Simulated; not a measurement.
# Co, r2SCAN: a self-consistent calculation at fixed positions

Program: an electronic-structure code (development build), plane waves with its own PAW datasets. The system is an isolated atom, molecule or cluster in a periodic box.

## Input

Lengths are in Å, energies in eV and positions fractional. Keys for the starting density, mixing and convergence are left out.

```yaml
crystal:
  lattice:
    - [8.90104, 0.0, 0.0]
    - [0.0, 8.845624, 0.0]
    - [0.0, 0.0, 9.199902]
  atoms:
    - { symbol: Co, position: [0.5, 0.5, 0.5], spin: 3.0 }
kpoints:
  mp_grid: { grid: [1, 1, 1], shift: [0.0, 0.0, 0.0] }
magnetization:
  spin_polarized: true
scf:
  occupations: { method: gaussian, width: 0.0346 }
hamiltonian:
  pseudopotentials: { kind: paw }
  xc: r2scan
basis:
  ecutwfc: 500
```

## Result

- Free energy: -5126.8404 eV per cell, -5126.8404 eV per atom (its zero depends on the PAW datasets)
- Energy extrapolated to zero smearing: -5126.8404 eV per cell
- Valence electrons: 17
- k-points at the start of the run: 1 (the crystal's symmetry wasn't imposed)
- Spin: collinear
- Total spin moment of the cell: about 3.0 μB

Electrons near each atom are the smooth valence density's integral over a sphere (radii in Å: Co 1.39). The spheres may overlap, only waves up to 11 Å⁻¹ are summed, and the values aren't ionic charges. The spin moments are the program's own, from other spheres that don't overlap.

| Atom | Electrons | Spin moment, μB |
|---|---|---|
| Co 1 | 15.70 | 3.00 |

Long-wave Fourier components of the smooth valence density, as its integral over the cell times exp(-iG·r), in electrons:

| h k l | d, Å | Re | Im |
|---|---|---|---|
| 0 0 1 | 9.200 | -16.3 | 0.00 |
| 1 0 0 | 8.901 | -16.3 | 0.00 |
| 0 1 0 | 8.846 | -16.2 | 0.00 |
| 1 0 1 | 6.397 | 15.7 | 0.00 |
| 1 0 -1 | 6.397 | 15.6 | 0.00 |
| 0 1 1 | 6.376 | 15.6 | 0.00 |
| 0 1 -1 | 6.376 | 15.6 | 0.00 |
| 1 1 0 | 6.274 | 15.6 | 0.00 |
| 1 -1 0 | 6.274 | 15.6 | 0.00 |
| 1 1 1 | 5.184 | -15.1 | 0.00 |
| 1 1 -1 | 5.184 | -15.0 | 0.00 |
| 1 -1 1 | 5.184 | -15.1 | 0.00 |
| 1 -1 -1 | 5.184 | -15.0 | 0.00 |
| 0 0 2 | 4.600 | 14.7 | 0.00 |

This state isn't known to be the ground state.
